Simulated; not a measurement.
# Ca2Al4Ge4, r2SCAN: a self-consistent calculation at fixed positions

Program: an electronic-structure code (development build), plane waves with its own PAW datasets. The cell is a slab in vacuum. It was generated, and needn't be a real material.

## Input

Lengths are in Å, energies in eV and positions fractional. Keys for the starting density, mixing and convergence are left out.

```yaml
crystal:
  lattice:
    - [7.353107, 0.0, 0.0]
    - [0.061804, -4.312911, 0.0]
    - [0.0, 0.0, 23.32697705]
  atoms:
    - { symbol: Ca, position: [0.920868, 0.80213, 0.42551585] }
    - { symbol: Ca, position: [0.957669, 0.26731, 0.56662957] }
    - { symbol: Al, position: [0.596305, 0.291995, 0.471312] }
    - { symbol: Al, position: [0.590694, 0.81943, 0.63248772] }
    - { symbol: Al, position: [0.380241, 0.138041, 0.36438498] }
    - { symbol: Al, position: [0.300627, 0.837573, 0.5085851] }
    - { symbol: Ge, position: [0.262298, 0.176937, 0.44952523] }
    - { symbol: Ge, position: [0.245931, 0.800095, 0.63561502] }
    - { symbol: Ge, position: [0.740117, 0.172897, 0.36477915] }
    - { symbol: Ge, position: [0.676462, 0.82284, 0.52128965] }
kpoints:
  mp_grid: { grid: [3, 4, 1], shift: [0.0, 0.0, 0.0] }
magnetization:
  spin_polarized: false
scf:
  occupations: { method: fermi_dirac }
  lower_state_search: "off"
hamiltonian:
  pseudopotentials: { kind: paw }
  xc: r2scan
efield:
  axis: 3
  dipole_correction: true
basis:
  ecutwfc: 500
```

## Result

- Free energy: -23011.1980 eV per cell, -2301.1198 eV per atom (its zero depends on the PAW datasets)
- Energy extrapolated to zero smearing: -23011.1074 eV per cell
- Valence electrons: 88
- k-points at the start of the run: 7
- Spin: not polarised

Electrons near each atom are the smooth valence density's integral over a sphere (radii in Å: Ca 1.40, Al 1.40, Ge 1.40). The spheres may overlap, only waves up to 11 Å⁻¹ are summed, and the values aren't ionic charges.

| Atom | Electrons |
|---|---|
| Ca 1 | 8.52 |
| Ca 2 | 8.29 |
| Al 3 | 2.08 |
| Al 4 | 1.74 |
| Al 5 | 1.99 |
| Al 6 | 2.26 |
| Ge 7 | 13.50 |
| Ge 8 | 12.62 |
| Ge 9 | 12.80 |
| Ge 10 | 13.14 |

Long-wave Fourier components of the smooth valence density, as its integral over the cell times exp(-iG·r), in electrons:

| h k l | d, Å | Re | Im |
|---|---|---|---|
| 0 0 1 | 23.327 | -72.7 | -3.30 |
| 0 0 2 | 11.664 | 37.0 | 5.73 |
| 0 0 3 | 7.776 | -2.69 | -6.74 |
| 1 0 0 | 7.352 | 2.63 | 3.98 |
| 1 0 1 | 7.012 | 10.8 | -3.43 |
| 1 0 -1 | 7.012 | -15.9 | -4.46 |
| 1 0 2 | 6.220 | -12.9 | 3.31 |
| 1 0 -2 | 6.220 | 16.2 | 4.40 |
| 0 0 4 | 5.832 | -13.2 | 6.19 |
| 1 0 3 | 5.342 | 1.95 | -3.71 |
| 1 0 -3 | 5.342 | 0.52 | -3.78 |
| 0 0 5 | 4.665 | 9.30 | -4.25 |
| 1 0 4 | 4.569 | 14.0 | 4.42 |
| 1 0 -4 | 4.569 | -26.0 | 3.14 |

This state isn't known to be the ground state.
